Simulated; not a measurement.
# Hg2Nd, a composed functional: a self-consistent calculation at fixed positions

Program: an electronic-structure code (development build), plane waves with its own PAW datasets. The cell matches entry 1523874 of the Crystallography Open Database, at 1.042 times its volume per atom.

## Input

Lengths are in Å, energies in eV and positions fractional. Keys for the starting density, mixing and convergence are left out.

```yaml
crystal:
  lattice:
    - [4.9720631, 0.0, 0.0]
    - [-2.48603155, 4.30593439, 0.0]
    - [0.0, 0.0, 3.56885443]
  atoms:
    - { symbol: Hg, position: [0.3333, 0.6667, 0.46] }
    - { symbol: Hg, position: [0.6667, 0.3333, 0.54] }
    - { symbol: Nd, position: [0.0, 0.0, 0.0] }
kpoints:
  mp_grid: { grid: [4, 4, 5], shift: [0.0, 0.0, 0.0] }
magnetization:
  spin_polarized: false
scf:
  occupations: { method: fermi_dirac }
  lower_state_search: standard
hamiltonian:
  pseudopotentials: { kind: paw }
  xc: { exchange: r2scan, correlation: pbe }
basis:
  ecutwfc: 500
```

## Result

- Free energy: -34994.8575 eV per cell, -11664.9525 eV per atom (its zero depends on the PAW datasets)
- Energy extrapolated to zero smearing: -34994.6660 eV per cell
- Valence electrons: 54
- k-points at the start of the run: 27
- Spin: not polarised

Electrons near each atom are the smooth valence density's integral over a sphere (radii in Å: Hg 1.40, Nd 1.40). The spheres may overlap, only waves up to 11 Å⁻¹ are summed, and the values aren't ionic charges.

| Atom | Electrons |
|---|---|
| Hg 1 | 18.68 |
| Hg 2 | 18.68 |
| Nd 3 | 11.49 |

Long-wave Fourier components of the smooth valence density, as the integral over the cell of the density times exp(-iG·r), in electrons:

| h k l | d, Å | Re | Im |
|---|---|---|---|
| 0 1 0 | 4.306 | -6.48 | 0.00 |
| 1 0 0 | 4.306 | -6.48 | 0.00 |
| 1 -1 0 | 4.306 | -6.50 | 0.00 |
| 0 0 1 | 3.569 | -19.7 | 0.00 |
| 0 1 1 | 2.748 | 22.0 | 0.00 |
| 0 1 -1 | 2.748 | 12.0 | 0.00 |
| 1 0 1 | 2.748 | 12.0 | 0.00 |
| 1 0 -1 | 2.748 | 22.0 | 0.00 |
| 1 -1 1 | 2.748 | 22.0 | 0.00 |
| 1 -1 -1 | 2.748 | 12.0 | 0.00 |
| 1 1 0 | 2.486 | 25.7 | 0.00 |
| 1 -2 0 | 2.486 | 25.7 | 0.00 |
| 2 -1 0 | 2.486 | 25.7 | 0.00 |
| 0 2 0 | 2.153 | -4.84 | 0.00 |

This state isn't known to be the ground state. Spin polarisation was switched off, and a magnetic state may lie much lower.
